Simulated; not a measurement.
# Hg4Lu4, PBE: a self-consistent calculation at fixed positions

Program: an electronic-structure code (development build), plane waves with its own PAW datasets. The cell is strained, with displaced atoms. It was generated, and needn't be a real material.

## Input

Lengths are in Å, energies in eV and positions fractional. Keys for the starting density, mixing and convergence are left out.

```yaml
crystal:
  lattice:
    - [3.63519, 0.016741, -3.640687]
    - [-0.007893, 7.225505, -0.041375]
    - [3.628942, -0.024634, 3.63444]
  atoms:
    - { symbol: Hg, position: [0.03727, 0.99991, 0.976996] }
    - { symbol: Hg, position: [0.964105, 0.48852, 0.020032] }
    - { symbol: Hg, position: [0.561725, 0.017166, 0.417335] }
    - { symbol: Hg, position: [0.543669, 0.517297, 0.536314] }
    - { symbol: Lu, position: [0.029508, 0.243043, 0.454182] }
    - { symbol: Lu, position: [0.904348, 0.767105, 0.486253] }
    - { symbol: Lu, position: [0.513294, 0.255319, 0.958962] }
    - { symbol: Lu, position: [0.497851, 0.751676, 0.031348] }
kpoints:
  mp_grid: { grid: [4, 3, 4], shift: [0.5, 0.0, 0.0] }
magnetization:
  spin_polarized: false
scf:
  occupations: { method: fermi_dirac }
  lower_state_search: "off"
hamiltonian:
  pseudopotentials: { kind: paw }
  xc: pbe
basis:
  ecutwfc: 420
```

## Result

- Free energy: -114184.9637 eV per cell, -14273.1205 eV per atom (its zero depends on the PAW datasets)
- Energy extrapolated to zero smearing: -114184.8803 eV per cell
- Valence electrons: 180
- k-points at the start of the run: 24
- Spin: not polarised

Electrons near each atom are the smooth valence density's integral over a sphere (radii in Å: Hg 1.40, Lu 1.40). The spheres may overlap, only waves up to 11 Å⁻¹ are summed, and the values aren't ionic charges.

| Atom | Electrons |
|---|---|
| Hg 1 | 18.74 |
| Hg 2 | 18.72 |
| Hg 3 | 18.89 |
| Hg 4 | 18.79 |
| Lu 5 | 22.82 |
| Lu 6 | 23.04 |
| Lu 7 | 22.84 |
| Lu 8 | 22.87 |

Long-wave Fourier components of the smooth valence density, as its integral over the cell times exp(-iG·r), in electrons:

| h k l | d, Å | Re | Im |
|---|---|---|---|
| 0 1 0 | 7.225 | 3.00 | -1.37 |
| 1 0 0 | 5.145 | -3.05 | 20.5 |
| 0 0 1 | 5.136 | 2.19 | -10.9 |
| 0 1 -1 | 4.205 | -5.55 | 5.90 |
| 1 1 0 | 4.204 | -8.99 | -8.93 |
| 1 -1 0 | 4.178 | 16.3 | 0.09 |
| 0 1 1 | 4.167 | 1.93 | -9.28 |
| 1 0 -1 | 3.637 | -19.6 | -10.7 |
| 1 0 1 | 3.632 | -15.2 | -18.7 |
| 0 2 0 | 3.613 | -18.5 | -0.01 |
| 1 1 -1 | 3.264 | 18.8 | -20.8 |
| 1 -1 1 | 3.248 | -4.37 | 1.43 |
| 1 1 1 | 3.242 | 3.76 | 7.42 |
| 1 -1 -1 | 3.234 | -33.1 | -19.6 |

This state isn't known to be the ground state.
